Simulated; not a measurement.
# O8Mo2Cu2, RPBE: a self-consistent calculation at fixed positions

Program: an electronic-structure code (development build), plane waves with its own PAW datasets. The cell is disordered. It was generated, and needn't be a real material.

## Input

Lengths are in Å, energies in eV and positions fractional. Keys for the starting density, mixing and convergence are left out.

```yaml
crystal:
  lattice:
    - [3.7954, 0.107325, -0.937253]
    - [0.919406, 6.062414, 0.279113]
    - [2.857703, 0.243845, 5.837153]
  atoms:
    - { symbol: O, position: [0.864438, 0.244082, 0.765728] }
    - { symbol: O, position: [0.099493, 0.581977, 0.072587] }
    - { symbol: Mo, position: [0.899232, 0.235355, 0.385296] }
    - { symbol: Mo, position: [0.320909, 0.064673, 0.973764] }
    - { symbol: O, position: [0.315837, 0.750086, 0.259568] }
    - { symbol: O, position: [0.76156, 0.73306, 0.929604] }
    - { symbol: Cu, position: [0.403987, 0.913177, 0.555776] }
    - { symbol: Cu, position: [0.954341, 0.601959, 0.6036] }
    - { symbol: O, position: [0.323282, 0.278382, 0.623852] }
    - { symbol: O, position: [0.402324, 0.446266, 0.244624] }
    - { symbol: O, position: [0.350591, 0.466779, 0.824919] }
    - { symbol: O, position: [0.733801, 0.300705, 0.040864] }
kpoints:
  mp_grid: { grid: [5, 3, 3], shift: [0.5, 0.0, 0.5] }
magnetization:
  spin_polarized: false
scf:
  occupations: { method: fermi_dirac }
  lower_state_search: "off"
hamiltonian:
  pseudopotentials: { kind: paw }
  xc: rpbe
basis:
  ecutwfc: 420
```

## Result

- Free energy: -27709.2449 eV per cell, -2309.1037 eV per atom (its zero depends on the PAW datasets)
- Energy extrapolated to zero smearing: -27709.0754 eV per cell
- Valence electrons: 114
- k-points at the start of the run: 23
- Spin: not polarised

Electrons near each atom are the smooth valence density's integral over a sphere (radii in Å: O 0.95, Mo 1.40, Cu 1.40). The spheres may overlap, only waves up to 11 Å⁻¹ are summed, and the values aren't ionic charges.

| Atom | Electrons |
|---|---|
| O 1 | 5.40 |
| O 2 | 5.25 |
| Mo 3 | 12.03 |
| Mo 4 | 11.90 |
| O 5 | 5.31 |
| O 6 | 5.33 |
| Cu 7 | 18.15 |
| Cu 8 | 18.11 |
| O 9 | 5.44 |
| O 10 | 5.36 |
| O 11 | 5.32 |
| O 12 | 5.37 |

Long-wave Fourier components of the smooth valence density, as its integral over the cell times exp(-iG·r), in electrons:

| h k l | d, Å | Re | Im |
|---|---|---|---|
| 0 0 1 | 6.314 | -13.5 | 12.7 |
| 0 1 0 | 6.018 | -5.78 | -1.99 |
| 0 1 1 | 4.626 | -6.37 | -8.07 |
| 0 1 -1 | 4.129 | 1.75 | -7.42 |
| 1 0 0 | 3.786 | 1.60 | -12.2 |
| 1 0 1 | 3.566 | -6.43 | 4.04 |
| 1 1 0 | 3.421 | -14.7 | -11.7 |
| 1 1 1 | 3.364 | 7.78 | -11.5 |
| 0 0 2 | 3.157 | 17.3 | -15.3 |
| 1 -1 0 | 3.025 | -26.8 | -8.10 |
| 0 2 0 | 3.009 | -2.41 | -4.32 |
| 1 0 -1 | 3.001 | -2.86 | -0.91 |
| 0 1 2 | 2.936 | 29.6 | 13.3 |
| 0 2 1 | 2.845 | 3.92 | -1.10 |

This state isn't known to be the ground state.
